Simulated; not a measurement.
# Tl2HgSnF4, a composed functional: a self-consistent calculation at fixed positions

Program: an electronic-structure code (development build), plane waves with its own PAW datasets. The cell is a known structure type with other elements put in, at an estimated volume. It was generated, and needn't be a real material.

## Input

Lengths are in Å, energies in eV and positions fractional. Keys for the starting density, mixing and convergence are left out.

```yaml
crystal:
  lattice:
    - [-3.584277, 3.584277, 3.054981]
    - [3.584277, -3.584277, 3.054981]
    - [3.584277, 3.584277, -3.054981]
  atoms:
    - { symbol: Tl, position: [0.5, 0.0, 0.5] }
    - { symbol: Tl, position: [0.0, 0.5, 0.5] }
    - { symbol: Hg, position: [0.5, 0.5, 0.0] }
    - { symbol: Sn, position: [0.0, 0.0, 0.0] }
    - { symbol: F, position: [0.42321, 0.42321, 0.36514] }
    - { symbol: F, position: [0.57679, 0.94193, 0.0] }
    - { symbol: F, position: [0.05807, 0.05807, 0.63486] }
    - { symbol: F, position: [0.94193, 0.57679, 0.0] }
kpoints:
  mp_grid: { grid: [2, 2, 2], shift: [0, 0, 0] }
magnetization:
  spin_polarized: false
scf:
  occupations: { method: fermi_dirac }
hamiltonian:
  pseudopotentials: { kind: paw }
  xc:
    exchange: pbe
    correlation: pbe
    exx: { coeff: 0.367, omega: 0.244 }
basis:
  ecutwfc: 420
```

## Result

The hybrid ran on the mesh above. Its free energy and density were then corrected to a 4×4×4 mesh, by adding the change that a PBE run showed between the two meshes.

- Free energy: -45977.3777 eV per cell, -5747.1722 eV per atom (its zero depends on the PAW datasets)
- Valence electrons: 88
- k-points at the start of the run: 4
- Spin: not polarised

Electrons near each atom are the smooth valence density's integral over a sphere (radii in Å: Tl 1.40, Hg 1.40, Sn 1.40, F 0.96). The spheres may overlap, only waves up to 11 Å⁻¹ are summed, and the values aren't ionic charges.

| Atom | Electrons |
|---|---|
| Tl 1 | 11.14 |
| Tl 2 | 11.14 |
| Hg 3 | 18.58 |
| Sn 4 | 11.90 |
| F 5 | 6.71 |
| F 6 | 6.71 |
| F 7 | 6.71 |
| F 8 | 6.71 |

Long-wave Fourier components of the smooth valence density, as its integral over the cell times exp(-iG·r), in electrons:

| h k l | d, Å | Re | Im |
|---|---|---|---|
| 0 0 1 | 5.069 | 12.1 | 0.00 |
| 1 -1 0 | 5.069 | 12.1 | 0.00 |
| 0 1 -1 | 4.650 | -5.10 | 0.00 |
| 0 1 0 | 4.650 | -5.10 | 0.00 |
| 1 0 0 | 4.650 | -5.10 | 0.00 |
| 1 0 -1 | 4.650 | -5.10 | 0.00 |
| 1 -1 1 | 3.584 | 23.8 | 0.00 |
| 1 -1 -1 | 3.584 | 23.8 | 0.00 |
| 1 1 -1 | 3.055 | 12.6 | 0.00 |
| 0 1 1 | 2.839 | -4.56 | 14.7 |
| 0 1 -2 | 2.839 | -4.56 | 14.7 |
| 1 0 1 | 2.839 | -4.56 | 14.7 |
| 1 0 -2 | 2.839 | -4.56 | 14.7 |
| 1 -2 0 | 2.839 | -4.56 | 14.7 |

This state isn't known to be the ground state.
